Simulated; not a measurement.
# Al4Ni4, r2SCAN: a self-consistent calculation at fixed positions

Program: an electronic-structure code (development build), plane waves with its own PAW datasets. The cell is strained, with displaced atoms. It was generated, and needn't be a real material.

## Input

Lengths are in Å, energies in eV and positions fractional. Keys for the starting density, mixing and convergence are left out.

```yaml
crystal:
  lattice:
    - [2.857916, 2.892434, -2.893739]
    - [-2.855514, 2.871968, 2.875676]
    - [2.869396, -0.007831, 2.897388]
  atoms:
    - { symbol: Al, position: [0.039839, 0.983468, 0.967224] }
    - { symbol: Al, position: [0.523763, 0.48846, 0.993174] }
    - { symbol: Al, position: [0.787147, 0.253583, 0.513572] }
    - { symbol: Al, position: [0.225593, 0.754475, 0.531063] }
    - { symbol: Ni, position: [0.254109, 0.256465, 0.452177] }
    - { symbol: Ni, position: [0.750871, 0.750193, 0.521009] }
    - { symbol: Ni, position: [0.512151, 0.00771, 0.968722] }
    - { symbol: Ni, position: [0.983213, 0.507387, 0.954268] }
kpoints:
  mp_grid: { grid: [4, 4, 5], shift: [0.5, 0.5, 0.0] }
magnetization:
  spin_polarized: false
scf:
  occupations: { method: fermi_dirac, width: 0.1452 }
  lower_state_search: "off"
hamiltonian:
  pseudopotentials: { kind: paw }
  xc: r2scan
basis:
  ecutwfc: 500
```

## Result

- Free energy: -25547.0008 eV per cell, -3193.3751 eV per atom (its zero depends on the PAW datasets)
- Energy extrapolated to zero smearing: -25546.8826 eV per cell
- Valence electrons: 84
- k-points at the start of the run: 40
- Spin: not polarised

Electrons near each atom are the smooth valence density's integral over a sphere (radii in Å: Al 1.40, Ni 1.38). The spheres may overlap, only waves up to 11 Å⁻¹ are summed, and the values aren't ionic charges.

| Atom | Electrons |
|---|---|
| Al 1 | 2.68 |
| Al 2 | 2.57 |
| Al 3 | 2.64 |
| Al 4 | 2.66 |
| Ni 5 | 17.95 |
| Ni 6 | 18.03 |
| Ni 7 | 17.96 |
| Ni 8 | 18.18 |

Long-wave Fourier components of the smooth valence density, as its integral over the cell times exp(-iG·r), in electrons:

| h k l | d, Å | Re | Im |
|---|---|---|---|
| 1 0 0 | 4.711 | 0.24 | 2.72 |
| 0 1 0 | 4.689 | -0.62 | 0.03 |
| 0 0 1 | 4.078 | -0.10 | 5.59 |
| 1 -1 0 | 4.060 | 0.11 | -2.48 |
| 1 0 -1 | 3.097 | 6.14 | 0.40 |
| 0 1 1 | 3.081 | -5.29 | -1.47 |
| 0 1 -1 | 3.073 | 6.90 | 0.43 |
| 1 0 1 | 3.070 | -6.83 | 3.35 |
| 1 -1 -1 | 2.891 | -51.0 | 6.63 |
| 1 1 0 | 2.882 | -51.8 | 1.68 |
| 1 -1 1 | 2.863 | -49.5 | -10.7 |
| 2 -1 0 | 2.455 | 0.21 | -4.41 |
| 1 -2 0 | 2.445 | -1.03 | 2.12 |
| 1 1 -1 | 2.358 | 0.05 | 3.63 |

This state isn't known to be the ground state.
